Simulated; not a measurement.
# Mn3ZnN, a composed functional: a self-consistent calculation at fixed positions

Program: an electronic-structure code (development build), plane waves with its own PAW datasets. The cell is disordered. It was generated, and needn't be a real material.

## Input

Lengths are in Å, energies in eV and positions fractional. Keys for the starting density, mixing and convergence are left out.

```yaml
crystal:
  lattice:
    - [3.726281, -0.922152, -0.61956]
    - [0.076269, 4.45961, -0.103277]
    - [0.33884, 0.479198, 3.697867]
  atoms:
    - { symbol: Mn, position: [0.361403, 0.873686, 0.904649] }
    - { symbol: Mn, position: [0.835783, 0.819407, 0.44013] }
    - { symbol: Mn, position: [0.950306, 0.246621, 0.857318] }
    - { symbol: Zn, position: [0.509468, 0.333945, 0.225432] }
    - { symbol: "N", position: [0.453799, 0.477933, 0.700705] }
kpoints:
  mp_grid: { grid: [5, 4, 5], shift: [0.5, 0.5, 0.0] }
magnetization:
  spin_polarized: false
scf:
  occupations: { method: fermi_dirac }
  lower_state_search: "off"
hamiltonian:
  pseudopotentials: { kind: paw }
  xc:
    exchange: { pbe: { weight: 1.0, kappa: 0.966, mu: 0.27 } }
    correlation: pbesol
basis:
  ecutwfc: 420
```

## Result

- Free energy: -15500.2255 eV per cell, -3100.0451 eV per atom (its zero depends on the PAW datasets)
- Energy extrapolated to zero smearing: -15500.0652 eV per cell
- Valence electrons: 62
- k-points at the start of the run: 50
- Spin: not polarised

Electrons near each atom are the smooth valence density's integral over a sphere (radii in Å: Mn 1.40, Zn 1.40, N 1.02). The spheres may overlap, only waves up to 11 Å⁻¹ are summed, and the values aren't ionic charges.

| Atom | Electrons |
|---|---|
| Mn 1 | 14.62 |
| Mn 2 | 14.52 |
| Mn 3 | 14.67 |
| Zn 4 | 11.97 |
| N 5 | 4.81 |

Long-wave Fourier components of the smooth valence density, as its integral over the cell times exp(-iG·r), in electrons:

| h k l | d, Å | Re | Im |
|---|---|---|---|
| 0 1 0 | 4.339 | 5.23 | -1.46 |
| 1 0 0 | 3.784 | -3.43 | 4.17 |
| 0 0 1 | 3.711 | 6.36 | 5.77 |
| 1 -1 0 | 3.201 | 4.29 | 1.24 |
| 0 1 1 | 2.950 | 3.06 | -6.30 |
| 1 0 -1 | 2.762 | -10.7 | -18.8 |
| 0 1 -1 | 2.706 | 1.80 | -13.0 |
| 1 -1 -1 | 2.600 | -4.26 | 16.2 |
| 1 1 0 | 2.596 | 5.65 | -2.81 |
| 1 0 1 | 2.549 | 1.77 | -4.41 |
| 1 -1 1 | 2.279 | -29.5 | -6.28 |
| 0 2 0 | 2.169 | -14.5 | 20.4 |
| 1 1 -1 | 2.130 | -11.0 | -19.3 |
| 1 1 1 | 2.124 | 23.6 | -14.3 |

This state isn't known to be the ground state.
